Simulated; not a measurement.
# Si8AgLi2Pb, PBE: a self-consistent calculation at fixed positions

Program: an electronic-structure code (development build), plane waves with its own PAW datasets. The cell is a stack of two films. It was generated, and needn't be a real material.

## Input

Lengths are in Å, energies in eV and positions fractional. Keys for the starting density, mixing and convergence are left out.

```yaml
crystal:
  lattice:
    - [3.782638, -0.015954, 0.005641]
    - [-1.877086, -3.374511, -0.0043]
    - [0.026143, 0.007688, 17.567374]
  atoms:
    - { symbol: Si, position: [0.948132, 0.851483, 0.035261] }
    - { symbol: Si, position: [0.250473, 0.405355, 0.109485] }
    - { symbol: Si, position: [0.519882, 0.984484, 0.182181] }
    - { symbol: Si, position: [0.804692, 0.548672, 0.257886] }
    - { symbol: Si, position: [0.083907, 0.100889, 0.326311] }
    - { symbol: Si, position: [0.380962, 0.692276, 0.40117] }
    - { symbol: Si, position: [0.659339, 0.262202, 0.474451] }
    - { symbol: Si, position: [0.959759, 0.845662, 0.54673] }
    - { symbol: Ag, position: [0.13806, 0.014939, 0.663387] }
    - { symbol: Li, position: [0.475689, 0.69346, 0.84118] }
    - { symbol: Pb, position: [0.791715, 0.325334, 0.752355] }
    - { symbol: Li, position: [0.13759, 0.041534, 0.926764] }
kpoints:
  mp_grid: { grid: [5, 5, 1], shift: [0.0, 0.5, 0.5] }
magnetization:
  spin_polarized: false
scf:
  occupations: { method: methfessel_paxton, width: 0.0178 }
  lower_state_search: "off"
hamiltonian:
  pseudopotentials: { kind: paw }
  xc: pbe
basis:
  ecutwfc: 420
```

## Result

- Free energy: -24985.7431 eV per cell, -2082.1453 eV per atom (its zero depends on the PAW datasets)
- Energy extrapolated to zero smearing: -24985.7432 eV per cell
- Valence electrons: 71
- k-points at the start of the run: 13
- Spin: not polarised

Electrons near each atom are the smooth valence density's integral over a sphere (radii in Å: Si 1.40, Ag 1.40, Li 1.40, Pb 1.40). The spheres may overlap, only waves up to 11 Å⁻¹ are summed, and the values aren't ionic charges.

| Atom | Electrons |
|---|---|
| Si 1 | 3.21 |
| Si 2 | 3.43 |
| Si 3 | 3.39 |
| Si 4 | 3.48 |
| Si 5 | 3.47 |
| Si 6 | 3.37 |
| Si 7 | 3.43 |
| Si 8 | 3.48 |
| Ag 9 | 18.36 |
| Li 10 | 2.73 |
| Pb 11 | 12.19 |
| Li 12 | 2.87 |

Long-wave Fourier components of the smooth valence density, as its integral over the cell times exp(-iG·r), in electrons:

| h k l | d, Å | Re | Im |
|---|---|---|---|
| 0 0 1 | 17.567 | -9.55 | 17.7 |
| 0 0 2 | 8.784 | -17.3 | -12.7 |
| 0 0 3 | 5.856 | 12.3 | -9.84 |
| 0 0 4 | 4.392 | 0.68 | 10.3 |
| 0 0 5 | 3.514 | -6.25 | -4.62 |
| 0 1 0 | 3.382 | 12.1 | -6.30 |
| 0 1 -1 | 3.322 | -12.8 | -6.93 |
| 0 1 1 | 3.321 | 0.99 | 9.33 |
| 1 0 0 | 3.313 | 11.4 | -3.59 |
| 1 -1 0 | 3.290 | 4.81 | -11.4 |
| 1 0 1 | 3.257 | -2.56 | 11.9 |
| 1 0 -1 | 3.255 | -5.20 | -6.02 |
| 1 -1 1 | 3.235 | 6.53 | 6.93 |
| 1 -1 -1 | 3.232 | -11.4 | 4.30 |

This state isn't known to be the ground state.
